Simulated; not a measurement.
# Cu, PBE: a self-consistent calculation at fixed positions

Program: an electronic-structure code (development build), plane waves with its own PAW datasets. The system is an isolated atom, molecule or cluster in a periodic box.

## Input

Lengths are in Å, energies in eV and positions fractional. Keys for the starting density, mixing and convergence are left out.

```yaml
crystal:
  lattice:
    - [7.59938, 0.0, 0.0]
    - [0.0, 8.527846, 0.0]
    - [0.0, 0.0, 6.210793]
  atoms:
    - { symbol: Cu, position: [0.029219, 0.87262, 0.105864] }
kpoints:
  mp_grid: { grid: [1, 1, 1], shift: [0.0, 0.0, 0.0] }
magnetization:
  spin_polarized: false
scf:
  occupations: { method: fermi_dirac }
  lower_state_search: "off"
hamiltonian:
  pseudopotentials: { kind: paw }
  xc: pbe
basis:
  ecutwfc: 420
```

## Result

- Free energy: -6621.6575 eV per cell, -6621.6575 eV per atom (its zero depends on the PAW datasets)
- Energy extrapolated to zero smearing: -6621.5731 eV per cell
- Valence electrons: 19
- k-points at the start of the run: 1
- Spin: not polarised

Electrons near each atom are the smooth valence density's integral over a sphere (radii in Å: Cu 1.40). The spheres may overlap, only waves up to 11 Å⁻¹ are summed, and the values aren't ionic charges.

| Atom | Electrons |
|---|---|
| Cu 1 | 17.88 |

Long-wave Fourier components of the smooth valence density, as its integral over the cell times exp(-iG·r), in electrons:

| h k l | d, Å | Re | Im |
|---|---|---|---|
| 0 1 0 | 8.528 | 12.7 | 13.1 |
| 1 0 0 | 7.599 | 17.8 | -3.30 |
| 0 0 1 | 6.211 | 13.9 | -10.9 |
| 1 1 0 | 5.673 | 14.2 | 10.1 |
| 1 -1 0 | 5.673 | 9.64 | -14.5 |
| 0 1 1 | 5.020 | 16.9 | 2.29 |
| 0 1 -1 | 5.020 | 1.79 | 16.9 |
| 1 0 1 | 4.809 | 11.1 | -12.7 |
| 1 0 -1 | 4.809 | 15.0 | 7.81 |
| 0 2 0 | 4.264 | -0.49 | 16.4 |
| 1 1 1 | 4.189 | 16.3 | -0.79 |
| 1 1 -1 | 4.189 | 4.66 | 15.7 |
| 1 -1 1 | 4.189 | -1.28 | -16.3 |
| 1 -1 -1 | 4.189 | 15.5 | -5.12 |

This state isn't known to be the ground state.
